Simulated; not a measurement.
# Si2Ag, PBE: a self-consistent calculation at fixed positions

Program: an electronic-structure code (development build), plane waves with its own PAW datasets. The cell is a known structure type with other elements put in, at an estimated volume. It was generated, and needn't be a real material.

## Input

Lengths are in Å, energies in eV and positions fractional. Keys for the starting density, mixing and convergence are left out.

```yaml
crystal:
  lattice:
    - [3.592969, 0.0, 0.0]
    - [-1.796485, 3.111608, 0.0]
    - [0.0, 0.0, 3.881176]
  atoms:
    - { symbol: Si, position: [0.3333, 0.6667, 0.5] }
    - { symbol: Si, position: [0.6666, 0.3333, 0.5] }
    - { symbol: Ag, position: [0.0, 0.0, 0.0] }
kpoints:
  mp_grid: { grid: [6, 6, 5], shift: [0.0, 0.0, 0.5] }
magnetization:
  spin_polarized: false
scf:
  occupations: { method: fermi_dirac }
  lower_state_search: "off"
hamiltonian:
  pseudopotentials: { kind: paw }
  xc: pbe
basis:
  ecutwfc: 420
```

## Result

- Free energy: -8859.3446 eV per cell, -2953.1149 eV per atom (its zero depends on the PAW datasets)
- Energy extrapolated to zero smearing: -8859.3297 eV per cell
- Valence electrons: 27
- k-points at the start of the run: 39
- Spin: not polarised

Electrons near each atom are the smooth valence density's integral over a sphere (radii in Å: Si 1.40, Ag 1.40). The spheres may overlap, only waves up to 11 Å⁻¹ are summed, and the values aren't ionic charges.

| Atom | Electrons |
|---|---|
| Si 1 | 4.26 |
| Si 2 | 4.26 |
| Ag 3 | 18.19 |

Long-wave Fourier components of the smooth valence density, as its integral over the cell times exp(-iG·r), in electrons:

| h k l | d, Å | Re | Im |
|---|---|---|---|
| 0 0 1 | 3.881 | 10.9 | 0.00 |
| 0 1 0 | 3.112 | 11.7 | 0.00 |
| 1 0 0 | 3.112 | 11.7 | 0.00 |
| 1 -1 0 | 3.112 | 11.7 | 0.00 |
| 0 1 1 | 2.428 | 11.0 | 0.00 |
| 0 1 -1 | 2.428 | 11.0 | 0.00 |
| 1 0 1 | 2.428 | 11.0 | 0.00 |
| 1 0 -1 | 2.428 | 11.0 | 0.00 |
| 1 -1 1 | 2.428 | 11.0 | 0.00 |
| 1 -1 -1 | 2.428 | 11.0 | 0.00 |
| 0 0 2 | 1.941 | 8.21 | 0.00 |
| 1 1 0 | 1.796 | 6.72 | 0.00 |
| 1 -2 0 | 1.796 | 6.72 | 0.00 |
| 2 -1 0 | 1.796 | 6.72 | 0.00 |

This state isn't known to be the ground state.
